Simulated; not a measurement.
# EuMo2Ni2, r2SCAN: a self-consistent calculation at fixed positions

Program: an electronic-structure code (development build), plane waves with its own PAW datasets. The cell is a known structure type with other elements put in, at an estimated volume. It was generated, and needn't be a real material.

## Input

Lengths are in Å, energies in eV and positions fractional. Keys for the starting density, mixing and convergence are left out.

```yaml
crystal:
  lattice:
    - [0.0, 0.0, 3.66226571]
    - [4.07110356, -2.62001764, 1.83113286]
    - [4.07110356, 2.62001764, -1.83113286]
  atoms:
    - { symbol: Eu, position: [0.0, 0.0, 0.0] }
    - { symbol: Mo, position: [0.5, 0.7, 0.7] }
    - { symbol: Mo, position: [0.5, 0.3, 0.3] }
    - { symbol: Ni, position: [0.8, 0.7, 0.3] }
    - { symbol: Ni, position: [0.2, 0.3, 0.7] }
kpoints:
  mp_grid: { grid: [6, 4, 4], shift: [0.0, 0.0, 0.0] }
magnetization:
  spin_polarized: false
scf:
  occupations: { method: fermi_dirac, width: 0.1355 }
  lower_state_search: standard
hamiltonian:
  pseudopotentials: { kind: paw }
  xc: r2scan
basis:
  ecutwfc: 500
```

## Result

- Free energy: -30395.4567 eV per cell, -6079.0913 eV per atom (its zero depends on the PAW datasets)
- Energy extrapolated to zero smearing: -30395.2513 eV per cell
- Valence electrons: 81
- k-points at the start of the run: 34
- Spin: not polarised

Electrons near each atom are the smooth valence density's integral over a sphere (radii in Å: Eu 1.40, Mo 1.40, Ni 1.38). The spheres may overlap, only waves up to 11 Å⁻¹ are summed, and the values aren't ionic charges.

| Atom | Electrons |
|---|---|
| Eu 1 | 15.38 |
| Mo 2 | 12.45 |
| Mo 3 | 12.45 |
| Ni 4 | 18.32 |
| Ni 5 | 18.32 |

Long-wave Fourier components of the smooth valence density, as its integral over the cell times exp(-iG·r), in electrons:

| h k l | d, Å | Re | Im |
|---|---|---|---|
| 0 1 0 | 4.406 | -3.46 | 0.00 |
| 0 0 1 | 4.406 | -3.46 | 0.00 |
| 0 1 1 | 4.071 | 26.8 | 0.00 |
| 1 1 0 | 3.340 | -12.8 | 0.00 |
| 1 0 -1 | 3.340 | -12.8 | 0.00 |
| 1 0 0 | 3.002 | 2.66 | 0.00 |
| 1 1 -1 | 3.002 | 2.65 | 0.00 |
| 0 1 -1 | 2.620 | 0.77 | 0.00 |
| 1 1 1 | 2.416 | 24.4 | 0.00 |
| 1 -1 -1 | 2.416 | 24.4 | 0.00 |
| 1 2 0 | 2.416 | 24.4 | 0.00 |
| 1 0 -2 | 2.416 | 24.4 | 0.00 |
| 0 1 2 | 2.410 | 9.60 | 0.00 |
| 0 2 1 | 2.410 | 9.60 | 0.00 |

This state isn't known to be the ground state.
